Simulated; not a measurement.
# Se2Li2K2, r2SCAN: a self-consistent calculation at fixed positions

Program: an electronic-structure code (development build), plane waves with its own PAW datasets. The cell is a known structure type with other elements put in, then strained and with its atoms displaced. It was generated, and needn't be a real material. It carries a charge of +1 e.

## Input

Lengths are in Å, energies in eV and positions fractional. Keys for the starting density, mixing and convergence are left out.

```yaml
crystal:
  lattice:
    - [4.658342, -0.03111, -0.091206]
    - [-0.03111, 4.733402, 0.025433]
    - [-0.145451, 0.04056, 7.419009]
  atoms:
    - { symbol: Se, position: [0.252431, 0.232053, 0.191403] }
    - { symbol: Se, position: [0.737329, 0.781351, 0.843539] }
    - { symbol: Li, position: [0.729974, 0.234255, 0.014184] }
    - { symbol: Li, position: [0.322394, 0.736187, 0.993468] }
    - { symbol: K, position: [0.203549, 0.297839, 0.678122] }
    - { symbol: K, position: [0.692616, 0.809372, 0.357749] }
kpoints:
  mp_grid: { grid: [4, 4, 3], shift: [0.5, 0.5, 0.5] }
magnetization:
  spin_polarized: false
scf:
  occupations: { method: fermi_dirac }
  lower_state_search: "off"
hamiltonian:
  pseudopotentials: { kind: paw }
  xc: r2scan
total_charge: 1
basis:
  ecutwfc: 500
```

## Result

- Free energy: -14462.3882 eV per cell, -2410.3980 eV per atom (its zero depends on the PAW datasets)
- Energy extrapolated to zero smearing: -14462.2921 eV per cell
- Valence electrons: 55
- k-points at the start of the run: 24
- Spin: not polarised

Electrons near each atom are the smooth valence density's integral over a sphere (radii in Å: Se 1.40, Li 1.40, K 1.40). The spheres may overlap, only waves up to 11 Å⁻¹ are summed, and the values aren't ionic charges.

| Atom | Electrons |
|---|---|
| Se 1 | 14.87 |
| Se 2 | 14.94 |
| Li 3 | 2.63 |
| Li 4 | 2.71 |
| K 5 | 7.78 |
| K 6 | 7.81 |

Long-wave Fourier components of the smooth valence density, as the integral over the cell of the density times exp(-iG·r), in electrons:

| h k l | d, Å | Re | Im |
|---|---|---|---|
| 0 0 1 | 7.414 | 10.7 | -0.70 |
| 0 1 0 | 4.733 | 4.73 | -0.32 |
| 1 0 0 | 4.655 | -3.02 | 0.05 |
| 1 0 -1 | 4.014 | 11.2 | -1.01 |
| 0 1 1 | 4.008 | -11.5 | -1.34 |
| 0 1 -1 | 3.971 | 14.0 | 4.05 |
| 1 0 1 | 3.875 | -13.5 | 4.19 |
| 0 0 2 | 3.707 | -14.9 | 4.08 |
| 1 -1 0 | 3.341 | 27.9 | 9.43 |
| 1 1 0 | 3.298 | -30.3 | 0.08 |
| 1 -1 -1 | 3.087 | 5.94 | -0.94 |
| 1 1 -1 | 3.036 | 0.96 | -0.40 |
| 1 -1 1 | 3.006 | -1.67 | -1.68 |
| 1 1 1 | 2.990 | -2.99 | 0.42 |

This state isn't known to be the ground state.
